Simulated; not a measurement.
# GeAg2Se4Ba, PBE: a self-consistent calculation at fixed positions

Program: an electronic-structure code (development build), plane waves with its own PAW datasets. The cell is a known structure type with other elements put in, then strained and with its atoms displaced. It was generated, and needn't be a real material.

## Input

Lengths are in Å, energies in eV and positions fractional. Keys for the starting density, mixing and convergence are left out.

```yaml
crystal:
  lattice:
    - [-3.542424, 3.534817, 4.201584]
    - [3.56509, -3.617177, 4.291033]
    - [3.705457, 3.780209, -4.271729]
  atoms:
    - { symbol: Ge, position: [0.50752, 0.497026, 0.014743] }
    - { symbol: Ag, position: [0.73931, 0.248247, 0.492941] }
    - { symbol: Ag, position: [0.255752, 0.743034, 0.499946] }
    - { symbol: Se, position: [0.526496, 0.52678, 0.354336] }
    - { symbol: Se, position: [0.458385, 0.842564, 0.994984] }
    - { symbol: Se, position: [0.159305, 0.150074, 0.622811] }
    - { symbol: Se, position: [0.823444, 0.460516, 0.997445] }
    - { symbol: Ba, position: [0.012735, 0.004239, 0.00598] }
kpoints:
  mp_grid: { grid: [4, 3, 4], shift: [0.5, 0.5, 0.0] }
magnetization:
  spin_polarized: false
scf:
  occupations: { method: fermi_dirac, width: 0.1489 }
  lower_state_search: "off"
hamiltonian:
  pseudopotentials: { kind: paw }
  xc: pbe
basis:
  ecutwfc: 420
```

## Result

- Free energy: -47306.9592 eV per cell, -5913.3699 eV per atom (its zero depends on the PAW datasets)
- Energy extrapolated to zero smearing: -47306.9543 eV per cell
- Valence electrons: 126
- k-points at the start of the run: 24
- Spin: not polarised

Electrons near each atom are the smooth valence density's integral over a sphere (radii in Å: Ge 1.40, Ag 1.40, Se 1.40, Ba 1.40). The spheres may overlap, only waves up to 11 Å⁻¹ are summed, and the values aren't ionic charges.

| Atom | Electrons |
|---|---|
| Ge 1 | 13.45 |
| Ag 2 | 17.89 |
| Ag 3 | 17.92 |
| Se 4 | 15.19 |
| Se 5 | 15.03 |
| Se 6 | 15.01 |
| Se 7 | 15.20 |
| Ba 8 | 7.30 |

Long-wave Fourier components of the smooth valence density, as the integral over the cell of the density times exp(-iG·r), in electrons:

| h k l | d, Å | Re | Im |
|---|---|---|---|
| 0 1 -1 | 5.593 | -16.9 | -3.02 |
| 0 1 0 | 5.537 | -17.4 | -1.16 |
| 1 0 -1 | 5.504 | -18.8 | -0.77 |
| 1 0 0 | 5.487 | -20.7 | -0.58 |
| 0 0 1 | 5.272 | -4.89 | -2.74 |
| 1 -1 0 | 5.041 | -5.92 | -2.80 |
| 1 1 -1 | 4.246 | -30.5 | -0.88 |
| 1 -1 1 | 3.654 | 10.6 | -4.04 |
| 1 -1 -1 | 3.632 | 9.98 | 0.15 |
| 1 1 -2 | 3.322 | 38.0 | -34.8 |
| 1 1 0 | 3.291 | 41.4 | -36.3 |
| 0 2 -1 | 3.276 | 37.9 | 39.4 |
| 2 0 -1 | 3.220 | 36.0 | 35.8 |
| 0 1 -2 | 3.112 | 2.18 | 21.3 |

This state isn't known to be the ground state.
